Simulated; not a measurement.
# PtK2Br6, PBE: a self-consistent calculation at fixed positions

Program: an electronic-structure code (development build), plane waves with its own PAW datasets. The cell is strained, with displaced atoms. It was generated, and needn't be a real material.

## Input

Lengths are in Å, energies in eV and positions fractional. Keys for the starting density, mixing and convergence are left out.

```yaml
crystal:
  lattice:
    - [-0.056912, 4.979629, 4.975576]
    - [4.9997, -0.053059, 4.971723]
    - [4.952155, 4.928232, -0.005515]
  atoms:
    - { symbol: Pt, position: [0.018966, 0.977847, 0.005957] }
    - { symbol: K, position: [0.266272, 0.247691, 0.235946] }
    - { symbol: K, position: [0.75454, 0.753542, 0.765544] }
    - { symbol: Br, position: [0.768345, 0.212542, 0.231338] }
    - { symbol: Br, position: [0.239744, 0.813269, 0.193739] }
    - { symbol: Br, position: [0.244752, 0.746234, 0.763159] }
    - { symbol: Br, position: [0.794289, 0.193595, 0.725343] }
    - { symbol: Br, position: [0.219749, 0.276158, 0.733157] }
    - { symbol: Br, position: [0.765741, 0.725564, 0.272785] }
kpoints:
  mp_grid: { grid: [3, 3, 3], shift: [0.5, 0.5, 0.5] }
magnetization:
  spin_polarized: false
scf:
  occupations: { method: fermi_dirac }
  lower_state_search: "off"
hamiltonian:
  pseudopotentials: { kind: paw }
  xc: pbe
basis:
  ecutwfc: 420
```

## Result

- Free energy: -32303.9538 eV per cell, -3589.3282 eV per atom (its zero depends on the PAW datasets)
- Energy extrapolated to zero smearing: -32303.9525 eV per cell
- Valence electrons: 78
- k-points at the start of the run: 14
- Spin: not polarised

Electrons near each atom are the smooth valence density's integral over a sphere (radii in Å: Pt 1.40, K 1.40, Br 1.40). The spheres may overlap, only waves up to 11 Å⁻¹ are summed, and the values aren't ionic charges.

| Atom | Electrons |
|---|---|
| Pt 1 | 17.62 |
| K 2 | 7.81 |
| K 3 | 7.82 |
| Br 4 | 6.26 |
| Br 5 | 6.74 |
| Br 6 | 6.21 |
| Br 7 | 6.14 |
| Br 8 | 6.09 |
| Br 9 | 6.08 |

Long-wave Fourier components of the smooth valence density, as its integral over the cell times exp(-iG·r), in electrons:

| h k l | d, Å | Re | Im |
|---|---|---|---|
| 1 0 0 | 5.801 | 19.1 | -1.90 |
| 0 1 0 | 5.795 | 19.0 | 2.16 |
| 0 0 1 | 5.723 | 17.5 | -0.17 |
| 1 1 1 | 5.714 | 15.7 | -0.08 |
| 0 1 1 | 5.004 | 10.5 | 2.18 |
| 1 0 1 | 4.980 | 10.7 | -2.74 |
| 1 1 0 | 4.976 | 10.6 | 0.48 |
| 1 -1 0 | 3.567 | 16.7 | -1.69 |
| 1 0 -1 | 3.532 | 15.6 | -4.30 |
| 1 2 1 | 3.525 | 15.5 | -0.51 |
| 0 1 -1 | 3.521 | 17.2 | 4.69 |
| 2 1 1 | 3.519 | 16.1 | -3.41 |
| 1 1 2 | 3.493 | 16.3 | -5.16 |
| 1 -1 -1 | 3.033 | 13.9 | -2.95 |

This state isn't known to be the ground state.
